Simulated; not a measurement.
# WCu, PBE: a self-consistent calculation at fixed positions

Program: an electronic-structure code (development build), plane waves with its own PAW datasets. The cell is a known structure type with other elements put in, then strained and with its atoms displaced. It was generated, and needn't be a real material.

## Input

Lengths are in Å, energies in eV and positions fractional. Keys for the starting density, mixing and convergence are left out.

```yaml
crystal:
  lattice:
    - [3.048785, -0.01018, -0.028019]
    - [-0.01018, 3.050359, 0.059919]
    - [-0.028019, 0.059919, 3.056881]
  atoms:
    - { symbol: W, position: [0.003342, 0.959422, 0.919805] }
    - { symbol: Cu, position: [0.437789, 0.448643, 0.522541] }
kpoints:
  mp_grid: { grid: [6, 6, 6], shift: [0.0, 0.0, 0.5] }
magnetization:
  spin_polarized: false
scf:
  occupations: { method: fermi_dirac }
  lower_state_search: "off"
hamiltonian:
  pseudopotentials: { kind: paw }
  xc: pbe
basis:
  ecutwfc: 420
```

## Result

- Free energy: -17008.2759 eV per cell, -8504.1379 eV per atom (its zero depends on the PAW datasets)
- Energy extrapolated to zero smearing: -17008.2420 eV per cell
- Valence electrons: 33
- k-points at the start of the run: 108
- Spin: not polarised

Electrons near each atom are the smooth valence density's integral over a sphere (radii in Å: W 1.40, Cu 1.40). The spheres may overlap, only waves up to 11 Å⁻¹ are summed, and the values aren't ionic charges.

| Atom | Electrons |
|---|---|
| W 1 | 12.49 |
| Cu 2 | 19.22 |

Long-wave Fourier components of the smooth valence density, as its integral over the cell times exp(-iG·r), in electrons:

| h k l | d, Å | Re | Im |
|---|---|---|---|
| 0 0 1 | 3.055 | -7.99 | 5.73 |
| 0 1 0 | 3.049 | -6.69 | -2.78 |
| 1 0 0 | 3.048 | -6.10 | -5.77 |
| 0 1 1 | 2.201 | 15.3 | 5.36 |
| 1 0 -1 | 2.178 | 14.3 | 3.86 |
| 1 -1 0 | 2.162 | 16.2 | -0.40 |
| 1 1 0 | 2.149 | 13.3 | 8.84 |
| 1 0 1 | 2.138 | 15.4 | 4.97 |
| 0 1 -1 | 2.117 | 14.7 | 4.24 |
| 1 -1 -1 | 1.800 | -7.88 | -4.31 |
| 1 1 1 | 1.770 | -6.34 | -3.51 |
| 1 1 -1 | 1.746 | -3.80 | -8.29 |
| 1 -1 1 | 1.732 | -7.18 | 1.36 |
| 0 0 2 | 1.527 | 9.46 | -0.70 |

This state isn't known to be the ground state.
